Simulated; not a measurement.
# GaBi, PBE: a self-consistent calculation at fixed positions

Program: an electronic-structure code (development build), plane waves with its own PAW datasets. The cell is a known structure type with other elements put in, then strained and with its atoms displaced. It was generated, and needn't be a real material.

## Input

Lengths are in Å, energies in eV and positions fractional. Keys for the starting density, mixing and convergence are left out.

```yaml
crystal:
  lattice:
    - [-0.113162, 2.853961, 2.973241]
    - [2.94663, -0.066678, 2.926757]
    - [3.03731, 2.898157, -0.157358]
  atoms:
    - { symbol: Ga, position: [0.530939, 0.539372, 0.477186] }
    - { symbol: Bi, position: [0.022156, 0.985854, 0.00354] }
kpoints:
  mp_grid: { grid: [5, 5, 5], shift: [0.5, 0.5, 0.5] }
magnetization:
  spin_polarized: false
scf:
  occupations: { method: fermi_dirac }
  lower_state_search: "off"
hamiltonian:
  pseudopotentials: { kind: paw }
  xc: pbe
basis:
  ecutwfc: 420
```

## Result

- Free energy: -16179.2708 eV per cell, -8089.6354 eV per atom (its zero depends on the PAW datasets)
- Energy extrapolated to zero smearing: -16179.2432 eV per cell
- Valence electrons: 28
- k-points at the start of the run: 63
- Spin: not polarised

Electrons near each atom are the smooth valence density's integral over a sphere (radii in Å: Ga 1.40, Bi 1.40). The spheres may overlap, only waves up to 11 Å⁻¹ are summed, and the values aren't ionic charges.

| Atom | Electrons |
|---|---|
| Ga 1 | 11.87 |
| Bi 2 | 12.82 |

Long-wave Fourier components of the smooth valence density, as its integral over the cell times exp(-iG·r), in electrons:

| h k l | d, Å | Re | Im |
|---|---|---|---|
| 0 0 1 | 3.565 | -0.47 | -1.62 |
| 1 0 0 | 3.494 | -0.54 | 0.62 |
| 0 1 0 | 3.432 | -0.43 | 3.18 |
| 1 1 1 | 3.328 | -0.42 | 2.18 |
| 0 1 1 | 3.043 | 17.0 | -0.42 |
| 1 1 0 | 3.022 | 16.1 | -4.28 |
| 1 0 1 | 2.908 | 16.4 | -1.67 |
| 1 0 -1 | 2.220 | 12.2 | -3.10 |
| 0 1 -1 | 2.136 | 11.6 | -2.23 |
| 1 -1 0 | 2.112 | 11.9 | -0.70 |
| 1 1 2 | 2.093 | 11.8 | -1.55 |
| 1 2 1 | 2.076 | 10.8 | -3.65 |
| 2 1 1 | 2.057 | 10.7 | -4.31 |
| 1 1 -1 | 1.870 | -1.65 | 3.50 |

This state isn't known to be the ground state.
